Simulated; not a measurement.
# Al2Si2Na, PBE: a self-consistent calculation at fixed positions

Program: an electronic-structure code (development build), plane waves with its own PAW datasets. The cell is a crystal's, with a point defect. It was generated, and needn't be a real material.

## Input

Lengths are in Å, energies in eV and positions fractional. Keys for the starting density, mixing and convergence are left out.

```yaml
crystal:
  lattice:
    - [4.367552, -0.120095, -0.08481]
    - [-0.120095, 4.179208, -0.030124]
    - [-0.151345, -0.053757, 7.531866]
  atoms:
    - { symbol: Al, position: [0.732425, 0.258216, 0.989871] }
    - { symbol: Al, position: [0.248393, 0.75402, 0.005276] }
    - { symbol: Si, position: [0.245713, 0.248374, 0.241304] }
    - { symbol: Si, position: [0.743615, 0.78884, 0.775372] }
    - { symbol: Na, position: [0.271723, 0.237773, 0.640071] }
kpoints:
  mp_grid: { grid: [4, 4, 3], shift: [0.5, 0.5, 0.5] }
magnetization:
  spin_polarized: false
scf:
  occupations: { method: fermi_dirac }
  lower_state_search: "off"
hamiltonian:
  pseudopotentials: { kind: paw }
  xc: pbe
basis:
  ecutwfc: 420
```

## Result

- Free energy: -3831.5790 eV per cell, -766.3158 eV per atom (its zero depends on the PAW datasets)
- Energy extrapolated to zero smearing: -3831.5279 eV per cell
- Valence electrons: 23
- k-points at the start of the run: 24
- Spin: not polarised

Electrons near each atom are the smooth valence density's integral over a sphere (radii in Å: Al 1.40, Si 1.40, Na 1.40). The spheres may overlap, only waves up to 11 Å⁻¹ are summed, and the values aren't ionic charges.

| Atom | Electrons |
|---|---|
| Al 1 | 1.92 |
| Al 2 | 1.89 |
| Si 3 | 2.91 |
| Si 4 | 3.11 |
| Na 5 | 8.24 |

Long-wave Fourier components of the smooth valence density, as its integral over the cell times exp(-iG·r), in electrons:

| h k l | d, Å | Re | Im |
|---|---|---|---|
| 0 0 1 | 7.527 | -0.04 | 6.46 |
| 1 0 0 | 4.360 | -1.21 | -7.36 |
| 0 1 0 | 4.174 | 1.08 | -7.39 |
| 1 0 -1 | 3.840 | -1.23 | 5.62 |
| 0 0 2 | 3.763 | -2.81 | -6.58 |
| 1 0 1 | 3.708 | 2.45 | 3.76 |
| 0 1 -1 | 3.675 | -2.54 | 3.84 |
| 0 1 1 | 3.626 | 2.04 | 5.46 |
| 1 -1 0 | 3.104 | 7.81 | -1.17 |
| 1 1 0 | 2.933 | -7.73 | 0.59 |
| 1 0 -2 | 2.907 | 7.10 | 0.35 |
| 1 -1 -1 | 2.887 | -5.46 | -4.02 |
| 1 -1 1 | 2.853 | -3.75 | 5.71 |
| 0 1 -2 | 2.817 | 6.36 | 1.63 |

This state isn't known to be the ground state.
